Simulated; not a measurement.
# Co2Cr4TeNi3O6, PBE: a self-consistent calculation at fixed positions

Program: an electronic-structure code (development build), plane waves with its own PAW datasets. The cell is a stack of two films. It was generated, and needn't be a real material.

## Input

Lengths are in Å, energies in eV and positions fractional. Keys for the starting density, mixing and convergence are left out.

```yaml
crystal:
  lattice:
    - [5.734282, -0.061571, -0.183916]
    - [-2.813819, -4.75954, -0.047978]
    - [-0.337546, 0.29656, 10.630225]
  atoms:
    - { symbol: Co, position: [0.968499, 0.166612, 0.107697] }
    - { symbol: Co, position: [0.663388, 0.556675, 0.231575] }
    - { symbol: Cr, position: [0.616672, 0.926231, 0.433293] }
    - { symbol: Cr, position: [0.256822, 0.790946, 0.154584] }
    - { symbol: Cr, position: [0.154087, 0.968799, 0.443097] }
    - { symbol: Cr, position: [0.12147, 0.544833, 0.448751] }
    - { symbol: Te, position: [0.29732, 0.980982, 0.757102] }
    - { symbol: Ni, position: [0.641313, 0.626029, 0.940721] }
    - { symbol: Ni, position: [0.638576, 0.615122, 0.61005] }
    - { symbol: O, position: [0.28086, 0.228031, 0.700166] }
    - { symbol: O, position: [0.621662, 0.989558, 0.63991] }
    - { symbol: O, position: [0.01559, 0.612105, 0.6963] }
    - { symbol: Ni, position: [0.965518, 0.306618, 0.789547] }
    - { symbol: O, position: [0.009151, 0.979336, 0.902046] }
    - { symbol: O, position: [0.625882, 0.267771, 0.870384] }
    - { symbol: O, position: [0.370016, 0.745703, 0.879134] }
kpoints:
  mp_grid: { grid: [4, 4, 2], shift: [0.5, 0.5, 0.5] }
magnetization:
  spin_polarized: false
scf:
  occupations: { method: fermi_dirac }
  lower_state_search: "off"
hamiltonian:
  pseudopotentials: { kind: paw }
  xc: pbe
basis:
  ecutwfc: 420
```

## Result

- Free energy: -51633.4985 eV per cell, -3227.0937 eV per atom (its zero depends on the PAW datasets)
- Energy extrapolated to zero smearing: -51632.8340 eV per cell
- Valence electrons: 196
- k-points at the start of the run: 16
- Spin: not polarised

Electrons near each atom are the smooth valence density's integral over a sphere (radii in Å: Co 1.39, Cr 1.40, Te 1.40, Ni 1.38, O 0.95). The spheres may overlap, only waves up to 11 Å⁻¹ are summed, and the values aren't ionic charges.

| Atom | Electrons |
|---|---|
| Co 1 | 15.75 |
| Co 2 | 15.80 |
| Cr 3 | 12.90 |
| Cr 4 | 12.52 |
| Cr 5 | 12.94 |
| Cr 6 | 12.95 |
| Te 7 | 15.75 |
| Ni 8 | 17.18 |
| Ni 9 | 17.07 |
| O 10 | 6.09 |
| O 11 | 5.48 |
| O 12 | 5.67 |
| Ni 13 | 17.37 |
| O 14 | 5.45 |
| O 15 | 5.59 |
| O 16 | 5.55 |

Long-wave Fourier components of the smooth valence density, as its integral over the cell times exp(-iG·r), in electrons:

| h k l | d, Å | Re | Im |
|---|---|---|---|
| 0 0 1 | 10.601 | -1.86 | 24.6 |
| 0 0 2 | 5.301 | -9.27 | 2.80 |
| 1 0 0 | 4.955 | 2.67 | 7.71 |
| 1 -1 0 | 4.872 | 8.08 | 3.83 |
| 0 1 0 | 4.784 | -2.68 | 22.2 |
| 1 0 -1 | 4.639 | 5.25 | 10.4 |
| 1 -1 -1 | 4.469 | 6.95 | 8.20 |
| 0 1 -1 | 4.455 | -17.6 | -13.8 |
| 1 -1 1 | 4.385 | 12.0 | 1.30 |
| 1 0 1 | 4.351 | 7.11 | 5.55 |
| 0 1 1 | 4.272 | 9.27 | -12.4 |
| 1 0 -2 | 3.780 | -7.50 | 6.68 |
| 0 1 -2 | 3.655 | 6.47 | 13.8 |
| 1 -1 -2 | 3.632 | 12.8 | 25.7 |

This state isn't known to be the ground state.
